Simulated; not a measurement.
# P2Li2Be2, RPBE: a self-consistent calculation at fixed positions

Program: an electronic-structure code (development build), plane waves with its own PAW datasets. The cell is a known structure type with other elements put in, at an estimated volume. It was generated, and needn't be a real material.

## Input

Lengths are in Å, energies in eV and positions fractional. Keys for the starting density, mixing and convergence are left out.

```yaml
crystal:
  lattice:
    - [3.69259, 0.0, 0.0]
    - [0.0, 3.69259, 0.0]
    - [0.0, 0.0, 6.125424]
  atoms:
    - { symbol: P, position: [0.0, 0.5, 0.7783] }
    - { symbol: P, position: [0.5, 0.0, 0.2217] }
    - { symbol: Li, position: [0.0, 0.5, 0.353] }
    - { symbol: Li, position: [0.5, 0.0, 0.647] }
    - { symbol: Be, position: [0.0, 0.0, 0.0] }
    - { symbol: Be, position: [0.5, 0.5, 0.0] }
kpoints:
  mp_grid: { grid: [5, 5, 3], shift: [0.5, 0.5, 0.5] }
magnetization:
  spin_polarized: false
scf:
  occupations: { method: fermi_dirac }
  lower_state_search: "off"
hamiltonian:
  pseudopotentials: { kind: paw }
  xc: rpbe
basis:
  ecutwfc: 420
```

## Result

- Free energy: -2119.6115 eV per cell, -353.2686 eV per atom (its zero depends on the PAW datasets)
- Energy extrapolated to zero smearing: -2119.6115 eV per cell
- Valence electrons: 20
- k-points at the start of the run: 12
- Spin: not polarised

Electrons near each atom are the smooth valence density's integral over a sphere (radii in Å: P 1.39, Li 1.40, Be 1.31). The spheres may overlap, only waves up to 11 Å⁻¹ are summed, and the values aren't ionic charges.

| Atom | Electrons |
|---|---|
| P 1 | 4.67 |
| P 2 | 4.67 |
| Li 3 | 2.68 |
| Li 4 | 2.68 |
| Be 5 | 2.02 |
| Be 6 | 2.02 |

Long-wave Fourier components of the smooth valence density, as its integral over the cell times exp(-iG·r), in electrons:

| h k l | d, Å | Re | Im |
|---|---|---|---|
| 0 0 1 | 6.125 | 1.31 | 0.00 |
| 0 1 1 | 3.162 | 0.00 | -1.05 |
| 0 1 -1 | 3.162 | 0.00 | 1.05 |
| 1 0 1 | 3.162 | 0.00 | 1.05 |
| 1 0 -1 | 3.162 | 0.00 | -1.05 |
| 0 0 2 | 3.063 | -3.47 | 0.00 |
| 1 1 0 | 2.611 | -5.24 | 0.00 |
| 1 -1 0 | 2.611 | -5.24 | 0.00 |
| 1 1 1 | 2.402 | 2.13 | 0.00 |
| 1 1 -1 | 2.402 | 2.13 | 0.00 |
| 1 -1 1 | 2.402 | 2.13 | 0.00 |
| 1 -1 -1 | 2.402 | 2.13 | 0.00 |
| 0 1 2 | 2.357 | 0.00 | -3.73 |
| 0 1 -2 | 2.357 | 0.00 | 3.73 |

This state isn't known to be the ground state.
